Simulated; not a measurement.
# K2Cu2O4, LDA: a self-consistent calculation at fixed positions

Program: an electronic-structure code (development build), plane waves with its own PAW datasets. The cell is disordered. It was generated, and needn't be a real material.

## Input

Lengths are in Å, energies in eV and positions fractional. Keys for the starting density, mixing and convergence are left out.

```yaml
crystal:
  lattice:
    - [5.509738, -0.680589, -0.55355]
    - [0.288647, 4.667933, 0.012468]
    - [0.240089, -0.378926, 5.475877]
  atoms:
    - { symbol: K, position: [0.73266, 0.875771, 0.284958] }
    - { symbol: K, position: [0.918333, 0.331315, 0.879738] }
    - { symbol: Cu, position: [0.57183, 0.772533, 0.765139] }
    - { symbol: Cu, position: [0.137498, 0.827857, 0.652883] }
    - { symbol: O, position: [0.520087, 0.402468, 0.438104] }
    - { symbol: O, position: [0.292796, 0.648035, 0.329314] }
    - { symbol: O, position: [0.361411, 0.535964, 0.021529] }
    - { symbol: O, position: [0.373634, 0.178845, 0.838006] }
kpoints:
  mp_grid: { grid: [3, 4, 4], shift: [0.0, 0.5, 0.0] }
magnetization:
  spin_polarized: false
scf:
  occupations: { method: fermi_dirac, width: 0.0921 }
  lower_state_search: "off"
hamiltonian:
  pseudopotentials: { kind: paw }
  xc: lda
basis:
  ecutwfc: 420
```

## Result

- Free energy: -18311.6021 eV per cell, -2288.9503 eV per atom (its zero depends on the PAW datasets)
- Energy extrapolated to zero smearing: -18311.5297 eV per cell
- Valence electrons: 80
- k-points at the start of the run: 24
- Spin: not polarised

Electrons near each atom are the smooth valence density's integral over a sphere (radii in Å: K 1.40, Cu 1.40, O 0.95). The spheres may overlap, only waves up to 11 Å⁻¹ are summed, and the values aren't ionic charges.

| Atom | Electrons |
|---|---|
| K 1 | 7.88 |
| K 2 | 7.89 |
| Cu 3 | 18.23 |
| Cu 4 | 18.23 |
| O 5 | 5.27 |
| O 6 | 5.29 |
| O 7 | 5.30 |
| O 8 | 5.31 |

Long-wave Fourier components of the smooth valence density, as the integral over the cell of the density times exp(-iG·r), in electrons:

| h k l | d, Å | Re | Im |
|---|---|---|---|
| 1 0 0 | 5.561 | -13.3 | -7.68 |
| 0 0 1 | 5.476 | -4.00 | 26.4 |
| 0 1 0 | 4.658 | 1.43 | 27.7 |
| 1 0 -1 | 4.006 | -8.61 | 5.45 |
| 1 0 1 | 3.805 | 2.27 | 3.52 |
| 1 -1 0 | 3.689 | 2.27 | 8.06 |
| 0 1 -1 | 3.671 | 7.57 | -20.3 |
| 1 1 0 | 3.463 | 9.64 | -3.21 |
| 0 1 1 | 3.437 | -18.3 | -2.64 |
| 1 -1 1 | 3.087 | 5.84 | 9.25 |
| 1 1 -1 | 3.041 | -29.6 | -5.18 |
| 1 -1 -1 | 3.034 | -4.68 | 16.8 |
| 1 1 1 | 2.825 | 4.65 | -7.79 |
| 2 0 0 | 2.781 | 3.99 | -12.9 |

This state isn't known to be the ground state.
